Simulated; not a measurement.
# Ba3Cd2B4, r2SCAN: a self-consistent calculation at fixed positions

Program: an electronic-structure code (development build), plane waves with its own PAW datasets. The cell is a known structure type with other elements put in, at an estimated volume, with no exact symmetry. It was generated, and needn't be a real material.

## Input

Lengths are in Å, energies in eV and positions fractional. Keys for the starting density, mixing and convergence are left out.

```yaml
crystal:
  lattice:
    - [-0.02344876, 4.25642005, 0.19469286]
    - [7.52861868, -2.17117013, -0.16875336]
    - [2.50563695, -0.29852016, -6.1829589]
  atoms:
    - { symbol: Ba, position: [0.157857, 0.288982, 0.408924] }
    - { symbol: Ba, position: [0.896525, 0.741791, 0.599251] }
    - { symbol: Ba, position: [0.981996, 0.995917, 0.006961] }
    - { symbol: Cd, position: [0.344063, 0.662107, 0.985378] }
    - { symbol: Cd, position: [0.666548, 0.345486, 0.02974] }
    - { symbol: B, position: [0.231477, 0.426486, 0.816779] }
    - { symbol: B, position: [0.778054, 0.591863, 0.180605] }
    - { symbol: B, position: [0.51529, 0.006774, 0.676847] }
    - { symbol: B, position: [0.486018, 0.995661, 0.312343] }
kpoints:
  mp_grid: { grid: [5, 3, 3], shift: [0.5, 0.0, 0.5] }
magnetization:
  spin_polarized: false
scf:
  occupations: { method: fermi_dirac }
  lower_state_search: "off"
hamiltonian:
  pseudopotentials: { kind: paw }
  xc: r2scan
basis:
  ecutwfc: 500
```

## Result

- Free energy: -35047.7558 eV per cell, -3894.1951 eV per atom (its zero depends on the PAW datasets)
- Energy extrapolated to zero smearing: -35047.6426 eV per cell
- Valence electrons: 82
- k-points at the start of the run: 23
- Spin: not polarised

Electrons near each atom are the smooth valence density's integral over a sphere (radii in Å: Ba 1.40, Cd 1.40, B 1.15). The spheres may overlap, only waves up to 11 Å⁻¹ are summed, and the values aren't ionic charges.

| Atom | Electrons |
|---|---|
| Ba 1 | 7.45 |
| Ba 2 | 7.46 |
| Ba 3 | 7.50 |
| Cd 4 | 19.02 |
| Cd 5 | 18.96 |
| B 6 | 2.38 |
| B 7 | 2.46 |
| B 8 | 2.32 |
| B 9 | 2.32 |

Long-wave Fourier components of the smooth valence density, as its integral over the cell times exp(-iG·r), in electrons:

| h k l | d, Å | Re | Im |
|---|---|---|---|
| 0 1 0 | 6.938 | -13.7 | 1.14 |
| 0 0 1 | 6.139 | 30.7 | -1.76 |
| 0 1 1 | 5.848 | -23.6 | 2.23 |
| 1 0 0 | 4.085 | -7.78 | -0.06 |
| 1 -1 0 | 4.030 | -4.20 | 0.10 |
| 0 1 -1 | 3.911 | -6.04 | -0.19 |
| 1 -1 -1 | 3.726 | -7.96 | 0.75 |
| 0 2 1 | 3.689 | 1.86 | -0.93 |
| 0 2 0 | 3.469 | -10.7 | 2.13 |
| 1 0 1 | 3.441 | -11.5 | 2.87 |
| 1 0 -1 | 3.362 | -16.8 | 0.62 |
| 0 1 2 | 3.319 | -9.59 | 1.02 |
| 1 -2 -1 | 3.208 | 32.7 | 2.00 |
| 1 1 0 | 3.166 | 20.9 | 0.71 |

This state isn't known to be the ground state.
